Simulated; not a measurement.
# Cr2H2Br2, HSE06: a self-consistent calculation at fixed positions

Program: an electronic-structure code (development build), plane waves with its own PAW datasets. The cell is a known structure type with other elements put in, at an estimated volume. It was generated, and needn't be a real material.

## Input

Lengths are in Å, energies in eV and positions fractional. Keys for the starting density, mixing and convergence are left out.

```yaml
crystal:
  lattice:
    - [3.523915, 0.0, 0.0]
    - [0.0, 3.523915, 0.0]
    - [0.0, 0.0, 7.225944]
  atoms:
    - { symbol: Cr, position: [0.0, 0.5, 0.14] }
    - { symbol: Cr, position: [0.5, 0.0, 0.86] }
    - { symbol: H, position: [0.0, 0.0, 0.0] }
    - { symbol: H, position: [0.5, 0.5, 0.0] }
    - { symbol: Br, position: [0.0, 0.5, 0.67] }
    - { symbol: Br, position: [0.5, 0.0, 0.33] }
kpoints:
  mp_grid: { grid: [3, 3, 2], shift: [0, 0, 0] }
magnetization:
  spin_polarized: false
scf:
  occupations: { method: fermi_dirac }
hamiltonian:
  pseudopotentials: { kind: paw }
  xc: hse06
basis:
  ecutwfc: 420
```

## Result

The hybrid ran on the mesh above. Its free energy and density were then corrected to a 5×5×3 mesh, by adding the change that a PBE run showed between the two meshes.

- Free energy: -12351.1842 eV per cell, -2058.5307 eV per atom (its zero depends on the PAW datasets)
- Valence electrons: 44
- k-points at the start of the run: 6
- Spin: not polarised

Electrons near each atom are the smooth valence density's integral over a sphere (radii in Å: Cr 1.40, H 0.66, Br 1.40). The spheres may overlap, only waves up to 11 Å⁻¹ are summed, and the values aren't ionic charges.

| Atom | Electrons |
|---|---|
| Cr 1 | 12.88 |
| Cr 2 | 12.88 |
| H 3 | 0.65 |
| H 4 | 0.65 |
| Br 5 | 6.11 |
| Br 6 | 6.11 |

Long-wave Fourier components of the smooth valence density, as its integral over the cell times exp(-iG·r), in electrons:

| h k l | d, Å | Re | Im |
|---|---|---|---|
| 0 0 1 | 7.226 | 12.4 | 0.00 |
| 0 0 2 | 3.613 | -6.26 | 0.00 |
| 0 1 1 | 3.167 | 0.00 | 9.31 |
| 0 1 -1 | 3.167 | 0.00 | -9.31 |
| 1 0 1 | 3.167 | 0.00 | -9.31 |
| 1 0 -1 | 3.167 | 0.00 | 9.31 |
| 0 1 2 | 2.523 | 0.00 | 19.4 |
| 0 1 -2 | 2.523 | 0.00 | -19.4 |
| 1 0 2 | 2.523 | 0.00 | -19.4 |
| 1 0 -2 | 2.523 | 0.00 | 19.4 |
| 1 1 0 | 2.492 | -18.9 | 0.00 |
| 1 -1 0 | 2.492 | -18.9 | 0.00 |
| 0 0 3 | 2.409 | -9.51 | 0.00 |
| 1 1 1 | 2.356 | -7.32 | 0.00 |

A later search on this cell and these settings reached a state 33 meV per atom lower, so the state above isn't the ground state.
